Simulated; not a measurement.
# Sn4Nb10Ge2, a composed functional: a self-consistent calculation at fixed positions

Program: an electronic-structure code (development build), plane waves with its own PAW datasets. The cell is a known structure type with other elements put in, at an estimated volume. It was generated, and needn't be a real material.

## Input

Lengths are in Å, energies in eV and positions fractional. Keys for the starting density, mixing and convergence are left out.

```yaml
crystal:
  lattice:
    - [0.0, 0.0, 5.159597]
    - [5.292654, -5.292654, 2.579798]
    - [5.292654, 5.292654, -2.579798]
  atoms:
    - { symbol: Sn, position: [0.6683, 0.5, 0.8366] }
    - { symbol: Sn, position: [0.1683, 0.1634, 0.5] }
    - { symbol: Sn, position: [0.3317, 0.5, 0.1634] }
    - { symbol: Sn, position: [0.8317, 0.8366, 0.5] }
    - { symbol: Nb, position: [0.21346, 0.85692, 0.28384] }
    - { symbol: Nb, position: [0.07038, 0.71616, 0.85692] }
    - { symbol: Nb, position: [0.78654, 0.14308, 0.71616] }
    - { symbol: Nb, position: [0.92962, 0.28384, 0.14308] }
    - { symbol: Nb, position: [0.28654, 0.28384, 0.85692] }
    - { symbol: Nb, position: [0.42962, 0.85692, 0.71616] }
    - { symbol: Nb, position: [0.71346, 0.71616, 0.14308] }
    - { symbol: Nb, position: [0.57038, 0.14308, 0.28384] }
    - { symbol: Nb, position: [0.75, 0.5, 0.5] }
    - { symbol: Nb, position: [0.25, 0.5, 0.5] }
    - { symbol: Ge, position: [0.25, 0.0, 0.0] }
    - { symbol: Ge, position: [0.75, 0.0, 0.0] }
kpoints:
  mp_grid: { grid: [4, 3, 3], shift: [0.0, 0.0, 0.0] }
magnetization:
  spin_polarized: false
scf:
  occupations: { method: gaussian, width: 0.1666 }
  lower_state_search: "off"
hamiltonian:
  pseudopotentials: { kind: paw }
  xc: { exchange: { pbe: 0.73, b88: 0.27 }, correlation: pbe }
basis:
  ecutwfc: 420
```

## Result

- Free energy: -78280.8922 eV per cell, -4892.5558 eV per atom (its zero depends on the PAW datasets)
- Energy extrapolated to zero smearing: -78280.8201 eV per cell
- Valence electrons: 214
- k-points at the start of the run: 14
- Spin: not polarised

Electrons near each atom are the smooth valence density's integral over a sphere (radii in Å: Sn 1.40, Nb 1.40, Ge 1.40). The spheres may overlap, only waves up to 11 Å⁻¹ are summed, and the values aren't ionic charges.

| Atom | Electrons |
|---|---|
| Sn 1 | 12.65 |
| Sn 2 | 12.65 |
| Sn 3 | 12.65 |
| Sn 4 | 12.65 |
| Nb 5 | 11.37 |
| Nb 6 | 11.37 |
| Nb 7 | 11.37 |
| Nb 8 | 11.37 |
| Nb 9 | 11.37 |
| Nb 10 | 11.37 |
| Nb 11 | 11.37 |
| Nb 12 | 11.37 |
| Nb 13 | 11.53 |
| Nb 14 | 11.53 |
| Ge 15 | 13.56 |
| Ge 16 | 13.56 |

Long-wave Fourier components of the smooth valence density, as its integral over the cell times exp(-iG·r), in electrons:

| h k l | d, Å | Re | Im |
|---|---|---|---|
| 0 1 0 | 7.485 | 9.72 | 0.00 |
| 0 0 1 | 7.485 | 9.72 | 0.00 |
| 0 1 1 | 5.293 | 10.5 | 0.00 |
| 0 1 -1 | 5.293 | 10.5 | 0.00 |
| 0 2 0 | 3.743 | 10.5 | 0.00 |
| 0 0 2 | 3.743 | 10.5 | 0.00 |
| 1 0 1 | 3.488 | -9.65 | 0.00 |
| 1 1 1 | 3.488 | 9.65 | 0.00 |
| 1 2 0 | 3.488 | -9.65 | 0.00 |
| 1 2 -1 | 3.488 | 9.65 | 0.00 |
| 1 -1 0 | 3.488 | 9.65 | 0.00 |
| 1 -1 -1 | 3.488 | -9.65 | 0.00 |
| 1 0 -2 | 3.488 | 9.65 | 0.00 |
| 1 1 -2 | 3.488 | -9.65 | 0.00 |

This state isn't known to be the ground state.
